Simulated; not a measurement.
# TmSi2Cu2As, PBE: a self-consistent calculation at fixed positions

Program: an electronic-structure code (development build), plane waves with its own PAW datasets. The cell is a known structure type with other elements put in, at an estimated volume. It was generated, and needn't be a real material.

## Input

Lengths are in Å, energies in eV and positions fractional. Keys for the starting density, mixing and convergence are left out.

```yaml
crystal:
  lattice:
    - [4.08828675, 0.0, 0.0]
    - [0.0, 4.08828675, 0.0]
    - [0.0, 0.0, 5.38484581]
  atoms:
    - { symbol: Tm, position: [0.0, 0.0, 0.0], spin: 0.46 }
    - { symbol: Si, position: [0.5, 0.5, 0.224], spin: 0.6 }
    - { symbol: Si, position: [0.5, 0.5, 0.776], spin: 0.6 }
    - { symbol: Cu, position: [0.0, 0.5, 0.5], spin: -0.06 }
    - { symbol: Cu, position: [0.5, 0.0, 0.5], spin: 0.06 }
    - { symbol: As, position: [0.0, 0.0, 0.5], spin: 0.6 }
kpoints:
  mp_grid: { grid: [5, 5, 4], shift: [0.0, 0.0, 0.5] }
magnetization:
  spin_polarized: true
scf:
  occupations: { method: fermi_dirac }
hamiltonian:
  pseudopotentials: { kind: paw }
  xc: pbe
basis:
  ecutwfc: 420
```

## Result

- Free energy: -32286.8372 eV per cell, -5381.1395 eV per atom (its zero depends on the PAW datasets)
- Valence electrons: 84
- Spin: collinear
- Total spin moment of the cell: about 1.4 μB

Electrons near each atom are the smooth valence density's integral over a sphere (radii in Å: Tm 1.40, Si 1.40, Cu 1.40, As 1.40). The spheres may overlap, only waves up to 11 Å⁻¹ are summed, and the values aren't ionic charges. The spin moments are the program's own, from other spheres that don't overlap.

| Atom | Electrons | Spin moment, μB |
|---|---|---|
| Tm 1 | 20.97 | 1.30 |
| Si 2 | 3.48 | 0.01 |
| Si 3 | 3.48 | 0.01 |
| Cu 4 | 19.56 | 0.01 |
| Cu 5 | 19.56 | 0.01 |
| As 6 | 15.66 | 0.01 |

Long-wave Fourier components of the smooth valence density, as its integral over the cell times exp(-iG·r), in electrons:

| h k l | d, Å | Re | Im |
|---|---|---|---|
| 0 0 1 | 5.385 | -26.7 | 0.00 |
| 0 1 0 | 4.088 | 26.2 | 0.00 |
| 1 0 0 | 4.088 | 26.2 | 0.00 |
| 0 1 1 | 3.256 | 5.36 | 0.00 |
| 0 1 -1 | 3.256 | 5.36 | 0.00 |
| 1 0 1 | 3.256 | 5.36 | 0.00 |
| 1 0 -1 | 3.256 | 5.36 | 0.00 |
| 1 1 0 | 2.891 | -1.43 | 0.00 |
| 1 -1 0 | 2.891 | -1.43 | 0.00 |
| 0 0 2 | 2.692 | 50.1 | 0.00 |
| 1 1 1 | 2.547 | 32.1 | 0.00 |
| 1 1 -1 | 2.547 | 32.1 | 0.00 |
| 1 -1 1 | 2.547 | 32.1 | 0.00 |
| 1 -1 -1 | 2.547 | 32.1 | 0.00 |

This state isn't known to be the ground state. An open f shell has many self-consistent states, and a run often ends in a higher one.
